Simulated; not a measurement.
# Fe4OsDy, r2SCAN: a self-consistent calculation at fixed positions

Program: an electronic-structure code (development build), plane waves with its own PAW datasets. The cell is a crystal's, with a point defect. It was generated, and needn't be a real material.

## Input

Lengths are in Å, energies in eV and positions fractional. Keys for the starting density, mixing and convergence are left out.

```yaml
crystal:
  lattice:
    - [2.488997, 4.330011, -0.006824]
    - [-2.504251, 4.338818, 0.002096]
    - [-0.007464, -0.002284, 4.181018]
  atoms:
    - { symbol: Fe, position: [0.294581, 0.381776, 0.001594] }
    - { symbol: Fe, position: [0.65028, 0.696869, 0.029641] }
    - { symbol: Os, position: [0.492245, 0.49161, 0.474785] }
    - { symbol: Fe, position: [0.505286, 0.975317, 0.517835] }
    - { symbol: Fe, position: [0.00993, 0.478968, 0.502786] }
    - { symbol: Dy, position: [0.008403, 0.000918, 0.998233] }
kpoints:
  mp_grid: { grid: [4, 4, 4], shift: [0.0, 0.0, 0.0] }
magnetization:
  spin_polarized: false
scf:
  occupations: { method: cold, width: 0.0215 }
  lower_state_search: "off"
hamiltonian:
  pseudopotentials: { kind: paw }
  xc: r2scan
basis:
  ecutwfc: 500
```

## Result

- Free energy: -39950.2189 eV per cell, -6658.3698 eV per atom (its zero depends on the PAW datasets)
- Energy extrapolated to zero smearing: -39950.2189 eV per cell
- Valence electrons: 100
- k-points at the start of the run: 36
- Spin: not polarised

Electrons near each atom are the smooth valence density's integral over a sphere (radii in Å: Fe 1.40, Os 1.40, Dy 1.40). The spheres may overlap, only waves up to 11 Å⁻¹ are summed, and the values aren't ionic charges.

| Atom | Electrons |
|---|---|
| Fe 1 | 15.99 |
| Fe 2 | 15.93 |
| Os 3 | 15.02 |
| Fe 4 | 15.97 |
| Fe 5 | 16.03 |
| Dy 6 | 17.88 |

Long-wave Fourier components of the smooth valence density, as its integral over the cell times exp(-iG·r), in electrons:

| h k l | d, Å | Re | Im |
|---|---|---|---|
| 1 1 0 | 4.334 | -13.1 | -1.26 |
| 0 1 0 | 4.333 | -10.8 | 3.21 |
| 1 0 0 | 4.320 | -8.08 | -3.85 |
| 0 0 1 | 4.181 | 3.54 | -2.58 |
| 0 1 1 | 3.013 | 11.2 | 6.50 |
| 1 1 -1 | 3.011 | 16.1 | 3.07 |
| 1 0 -1 | 3.010 | 10.2 | -3.58 |
| 1 1 1 | 3.007 | 13.5 | 0.07 |
| 0 1 -1 | 3.005 | 7.79 | -0.41 |
| 1 0 1 | 2.999 | 13.2 | -0.01 |
| 1 2 0 | 2.505 | 23.0 | -9.01 |
| 2 1 0 | 2.497 | 23.6 | 0.54 |
| 1 -1 0 | 2.497 | 16.5 | 11.6 |
| 2 2 0 | 2.167 | 24.2 | 4.80 |

A later search on this cell and these settings reached a state 1.5 meV per atom lower, so the state above isn't the ground state.
